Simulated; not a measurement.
# I4, PBE: a self-consistent calculation at fixed positions

Program: an electronic-structure code (development build), plane waves with its own PAW datasets. The cell is disordered. It was generated, and needn't be a real material.

## Input

Lengths are in Å, energies in eV and positions fractional. Keys for the starting density, mixing and convergence are left out.

```yaml
crystal:
  lattice:
    - [6.122779, -0.013179, 0.051194]
    - [1.069143, 4.655939, 0.476273]
    - [-0.870946, 0.45951, 6.783926]
  atoms:
    - { symbol: I, position: [0.31901, 0.009183, 0.631972] }
    - { symbol: I, position: [0.847722, 0.951909, 0.26738] }
    - { symbol: I, position: [0.77794, 0.358927, 0.760464] }
    - { symbol: I, position: [0.285164, 0.437904, 0.073358] }
kpoints:
  mp_grid: { grid: [3, 4, 3], shift: [0.0, 0.0, 0.5] }
magnetization:
  spin_polarized: false
scf:
  occupations: { method: fermi_dirac }
  lower_state_search: "off"
hamiltonian:
  pseudopotentials: { kind: paw }
  xc: pbe
basis:
  ecutwfc: 420
```

## Result

- Free energy: -30049.6946 eV per cell, -7512.4236 eV per atom (its zero depends on the PAW datasets)
- Energy extrapolated to zero smearing: -30049.5564 eV per cell
- Valence electrons: 68
- k-points at the start of the run: 19
- Spin: not polarised

Electrons near each atom are the smooth valence density's integral over a sphere (radii in Å: I 1.40). The spheres may overlap, only waves up to 11 Å⁻¹ are summed, and the values aren't ionic charges.

| Atom | Electrons |
|---|---|
| I 1 | 14.86 |
| I 2 | 14.87 |
| I 3 | 14.85 |
| I 4 | 14.87 |

Long-wave Fourier components of the smooth valence density, as its integral over the cell times exp(-iG·r), in electrons:

| h k l | d, Å | Re | Im |
|---|---|---|---|
| 0 0 1 | 6.711 | 2.67 | 4.40 |
| 1 0 0 | 5.900 | 1.62 | -1.18 |
| 1 0 -1 | 4.814 | -0.41 | 4.37 |
| 0 1 0 | 4.616 | 5.23 | -12.1 |
| 1 1 0 | 4.155 | 4.00 | 3.68 |
| 0 1 1 | 4.139 | -8.87 | -10.2 |
| 1 0 1 | 4.127 | 1.29 | -11.3 |
| 1 1 1 | 3.600 | 34.2 | 16.1 |
| 0 1 -1 | 3.538 | -29.5 | 0.55 |
| 1 1 -1 | 3.469 | -29.3 | 14.0 |
| 0 0 2 | 3.356 | -15.9 | -15.8 |
| 1 -1 0 | 3.272 | 1.41 | 0.15 |
| 1 -1 -1 | 3.210 | -16.2 | 36.6 |
| 1 0 -2 | 3.131 | 12.0 | -31.4 |

This state isn't known to be the ground state.
